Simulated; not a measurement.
# MoKRb2F6, PBE: a self-consistent calculation at fixed positions

Program: an electronic-structure code (development build), plane waves with its own PAW datasets. The cell is strained, with displaced atoms. It was generated, and needn't be a real material.

## Input

Lengths are in Å, energies in eV and positions fractional. Keys for the starting density, mixing and convergence are left out.

```yaml
crystal:
  lattice:
    - [-0.006967, 4.4246, 4.505425]
    - [4.414388, 0.013207, 4.485252]
    - [4.423661, 4.4137, 0.003933]
  atoms:
    - { symbol: Mo, position: [0.001298, 0.995207, 0.010188] }
    - { symbol: K, position: [0.531064, 0.496961, 0.49394] }
    - { symbol: Rb, position: [0.226224, 0.258329, 0.26566] }
    - { symbol: Rb, position: [0.759429, 0.753445, 0.752162] }
    - { symbol: F, position: [0.776736, 0.221271, 0.210238] }
    - { symbol: F, position: [0.244101, 0.769413, 0.229708] }
    - { symbol: F, position: [0.232703, 0.77977, 0.783361] }
    - { symbol: F, position: [0.776067, 0.263613, 0.764493] }
    - { symbol: F, position: [0.224859, 0.25002, 0.755419] }
    - { symbol: F, position: [0.749733, 0.783989, 0.242275] }
kpoints:
  mp_grid: { grid: [4, 4, 4], shift: [0.0, 0.5, 0.5] }
magnetization:
  spin_polarized: false
scf:
  occupations: { method: fermi_dirac }
  lower_state_search: "off"
hamiltonian:
  pseudopotentials: { kind: paw }
  xc: pbe
basis:
  ecutwfc: 420
```

## Result

- Free energy: -17886.2855 eV per cell, -1788.6285 eV per atom (its zero depends on the PAW datasets)
- Energy extrapolated to zero smearing: -17886.0938 eV per cell
- Valence electrons: 83
- k-points at the start of the run: 32
- Spin: not polarised

Electrons near each atom are the smooth valence density's integral over a sphere (radii in Å: Mo 1.40, K 1.40, Rb 1.40, F 0.96). The spheres may overlap, only waves up to 11 Å⁻¹ are summed, and the values aren't ionic charges.

| Atom | Electrons |
|---|---|
| Mo 1 | 13.06 |
| K 2 | 8.04 |
| Rb 3 | 7.45 |
| Rb 4 | 7.45 |
| F 5 | 6.77 |
| F 6 | 6.72 |
| F 7 | 6.74 |
| F 8 | 6.72 |
| F 9 | 6.69 |
| F 10 | 6.72 |

Long-wave Fourier components of the smooth valence density, as its integral over the cell times exp(-iG·r), in electrons:

| h k l | d, Å | Re | Im |
|---|---|---|---|
| 1 0 0 | 5.144 | 9.49 | 1.25 |
| 1 1 1 | 5.133 | 11.2 | 0.09 |
| 0 0 1 | 5.128 | 8.23 | -0.80 |
| 0 1 0 | 5.113 | 7.65 | 0.02 |
| 1 1 0 | 4.493 | 17.5 | -3.24 |
| 0 1 1 | 4.423 | 18.7 | -1.40 |
| 1 0 1 | 4.412 | 17.6 | -0.08 |
| 1 0 -1 | 3.158 | 11.5 | -1.11 |
| 2 1 1 | 3.157 | 11.3 | -1.01 |
| 1 2 1 | 3.146 | 11.9 | -2.70 |
| 0 1 -1 | 3.140 | 11.1 | 3.22 |
| 1 1 2 | 3.124 | 12.6 | -1.08 |
| 1 -1 0 | 3.123 | 11.1 | 1.20 |
| 2 1 0 | 2.708 | 1.28 | 1.08 |

This state isn't known to be the ground state.
